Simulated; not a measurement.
# TmMg, PBE: a self-consistent calculation at fixed positions

Program: an electronic-structure code (development build), plane waves with its own PAW datasets. The cell is a known structure type with other elements put in, then strained and with its atoms displaced. It was generated, and needn't be a real material.

## Input

Lengths are in Å, energies in eV and positions fractional. Keys for the starting density, mixing and convergence are left out.

```yaml
crystal:
  lattice:
    - [3.708688, 0.009884, 0.01362]
    - [0.009884, 3.852392, -0.028538]
    - [0.01362, -0.028538, 3.885098]
  atoms:
    - { symbol: Tm, position: [0.079512, 0.998422, 0.929418] }
    - { symbol: Mg, position: [0.391245, 0.469941, 0.478069] }
kpoints:
  mp_grid: { grid: [5, 5, 5], shift: [0.0, 0.5, 0.0] }
magnetization:
  spin_polarized: false
scf:
  occupations: { method: fermi_dirac }
  lower_state_search: "off"
hamiltonian:
  pseudopotentials: { kind: paw }
  xc: pbe
basis:
  ecutwfc: 420
```

## Result

- Free energy: -14834.6601 eV per cell, -7417.3300 eV per atom (its zero depends on the PAW datasets)
- Energy extrapolated to zero smearing: -14834.4722 eV per cell
- Valence electrons: 33
- k-points at the start of the run: 63
- Spin: not polarised

Electrons near each atom are the smooth valence density's integral over a sphere (radii in Å: Tm 1.40, Mg 1.40). The spheres may overlap, only waves up to 11 Å⁻¹ are summed, and the values aren't ionic charges.

| Atom | Electrons |
|---|---|
| Tm 1 | 20.92 |
| Mg 2 | 9.02 |

Long-wave Fourier components of the smooth valence density, as its integral over the cell times exp(-iG·r), in electrons:

| h k l | d, Å | Re | Im |
|---|---|---|---|
| 0 0 1 | 3.885 | 8.29 | 6.59 |
| 0 1 0 | 3.852 | 10.1 | -1.31 |
| 1 0 0 | 3.709 | 9.36 | -13.3 |
| 0 1 -1 | 2.756 | 20.3 | -5.93 |
| 0 1 1 | 2.715 | 19.7 | 8.65 |
| 1 0 1 | 2.692 | 19.4 | 4.08 |
| 1 1 0 | 2.679 | 17.3 | -1.82 |
| 1 0 -1 | 2.673 | 14.3 | -8.46 |
| 1 -1 0 | 2.665 | 18.7 | -4.01 |
| 1 -1 1 | 2.213 | 7.97 | -4.43 |
| 1 1 -1 | 2.211 | 3.19 | -14.4 |
| 1 1 1 | 2.200 | 9.60 | -5.71 |
| 1 -1 -1 | 2.182 | 1.75 | -12.5 |
| 0 0 2 | 1.942 | 12.6 | 10.4 |

This state isn't known to be the ground state.
